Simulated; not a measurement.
# Ba2F2Zn2Sb2, r2SCANh: a self-consistent calculation at fixed positions

Program: an electronic-structure code (development build), plane waves with its own PAW datasets. The cell is strained, with displaced atoms. It was generated, and needn't be a real material.

## Input

Lengths are in Å, energies in eV and positions fractional. Keys for the starting density, mixing and convergence are left out.

```yaml
crystal:
  lattice:
    - [4.520353, 0.023451, 0.014104]
    - [0.023451, 4.47302, 0.015882]
    - [0.031076, 0.034993, 9.777029]
  atoms:
    - { symbol: Ba, position: [0.803185, 0.731212, 0.374544] }
    - { symbol: Ba, position: [0.196288, 0.282183, 0.674343] }
    - { symbol: F, position: [0.240131, 0.741335, 0.48257] }
    - { symbol: F, position: [0.772167, 0.230065, 0.496471] }
    - { symbol: Zn, position: [0.246434, 0.717813, 0.993795] }
    - { symbol: Zn, position: [0.778816, 0.255699, 0.018038] }
    - { symbol: Sb, position: [0.207168, 0.231521, 0.147597] }
    - { symbol: Sb, position: [0.737879, 0.780757, 0.851618] }
kpoints:
  mp_grid: { grid: [3, 3, 1], shift: [0, 0, 0] }
magnetization:
  spin_polarized: false
scf:
  occupations: { method: fermi_dirac, width: 0.0414 }
hamiltonian:
  pseudopotentials: { kind: paw }
  xc: r2scanh
basis:
  ecutwfc: 500
```

## Result

The hybrid ran on the mesh above. Its free energy and density were then corrected to a 4×4×2 mesh, by adding the change that an r2SCAN run showed between the two meshes.

- Free energy: -33205.6872 eV per cell, -4150.7109 eV per atom (its zero depends on the PAW datasets)
- Valence electrons: 88
- k-points at the start of the run: 5
- Spin: not polarised

Electrons near each atom are the smooth valence density's integral over a sphere (radii in Å: Ba 1.40, F 0.96, Zn 1.40, Sb 1.40). The spheres may overlap, only waves up to 11 Å⁻¹ are summed, and the values aren't ionic charges.

| Atom | Electrons |
|---|---|
| Ba 1 | 7.42 |
| Ba 2 | 7.32 |
| F 3 | 6.77 |
| F 4 | 6.75 |
| Zn 5 | 11.26 |
| Zn 6 | 11.36 |
| Sb 7 | 13.36 |
| Sb 8 | 13.31 |

Long-wave Fourier components of the smooth valence density, as its integral over the cell times exp(-iG·r), in electrons:

| h k l | d, Å | Re | Im |
|---|---|---|---|
| 0 0 1 | 9.777 | 16.0 | -0.17 |
| 0 0 2 | 4.888 | 22.4 | 1.42 |
| 1 0 0 | 4.520 | 9.43 | 0.24 |
| 0 1 0 | 4.473 | -0.17 | -0.17 |
| 1 0 1 | 4.113 | -8.70 | -4.34 |
| 1 0 -1 | 4.093 | 8.58 | 1.66 |
| 0 1 1 | 4.078 | -9.98 | -1.44 |
| 0 1 -1 | 4.056 | 10.4 | -1.80 |
| 1 0 2 | 3.329 | -19.9 | -1.44 |
| 0 1 2 | 3.312 | -31.2 | 2.88 |
| 1 0 -2 | 3.308 | 23.0 | 4.88 |
| 0 1 -2 | 3.288 | 27.0 | 1.33 |
| 0 0 3 | 3.259 | -5.36 | -7.69 |
| 1 1 0 | 3.196 | 2.90 | -1.50 |

This state isn't known to be the ground state.
